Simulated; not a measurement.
# Lu2Si2Au2, PBE: a self-consistent calculation at fixed positions

Program: an electronic-structure code (development build), plane waves with its own PAW datasets. The cell matches entry 1510227 of the Crystallography Open Database, at 1.036 times its volume per atom.

## Input

Lengths are in Å, energies in eV and positions fractional. Keys for the starting density, mixing and convergence are left out.

```yaml
crystal:
  lattice:
    - [2.158548, 3.738714, 0.0]
    - [-2.158548, 3.738714, 0.0]
    - [0.0, 0.0, 7.234954]
  atoms:
    - { symbol: Lu, position: [0.0, 0.0, 0.0] }
    - { symbol: Lu, position: [0.0, 0.0, 0.5] }
    - { symbol: Si, position: [0.3333, 0.3334, 0.295] }
    - { symbol: Si, position: [0.3334, 0.3333, 0.705] }
    - { symbol: Au, position: [0.6667, 0.6666, 0.222] }
    - { symbol: Au, position: [0.6666, 0.6667, 0.778] }
kpoints:
  mp_grid: { grid: [5, 5, 3], shift: [0.0, 0.0, 0.0] }
magnetization:
  spin_polarized: false
scf:
  occupations: { method: fermi_dirac }
  lower_state_search: "off"
hamiltonian:
  pseudopotentials: { kind: paw }
  xc: pbe
basis:
  ecutwfc: 420
```

## Result

- Free energy: -57039.6876 eV per cell, -9506.6146 eV per atom (its zero depends on the PAW datasets)
- Energy extrapolated to zero smearing: -57039.6630 eV per cell
- Valence electrons: 96
- k-points at the start of the run: 24
- Spin: not polarised

Electrons near each atom are the smooth valence density's integral over a sphere (radii in Å: Lu 1.40, Si 1.40, Au 1.40). The spheres may overlap, only waves up to 11 Å⁻¹ are summed, and the values aren't ionic charges.

| Atom | Electrons |
|---|---|
| Lu 1 | 22.84 |
| Lu 2 | 22.92 |
| Si 3 | 3.45 |
| Si 4 | 3.45 |
| Au 5 | 18.05 |
| Au 6 | 18.05 |

Long-wave Fourier components of the smooth valence density, as the integral over the cell of the density times exp(-iG·r), in electrons:

| h k l | d, Å | Re | Im |
|---|---|---|---|
| 0 0 1 | 7.235 | 4.25 | 0.00 |
| 0 1 0 | 3.739 | 22.8 | 20.8 |
| 1 0 0 | 3.739 | 22.8 | 20.8 |
| 1 1 0 | 3.739 | 22.8 | -20.8 |
| 0 0 2 | 3.618 | 9.79 | 0.00 |
| 0 1 1 | 3.321 | -1.84 | 4.58 |
| 0 1 -1 | 3.321 | -1.84 | 4.57 |
| 1 0 1 | 3.321 | -1.84 | 4.57 |
| 1 0 -1 | 3.321 | -1.84 | 4.58 |
| 1 1 1 | 3.321 | -1.84 | -4.58 |
| 1 1 -1 | 3.321 | -1.84 | -4.58 |
| 0 1 2 | 2.600 | 41.3 | -15.5 |
| 0 1 -2 | 2.600 | 41.3 | -15.5 |
| 1 0 2 | 2.600 | 41.3 | -15.5 |

This state isn't known to be the ground state.
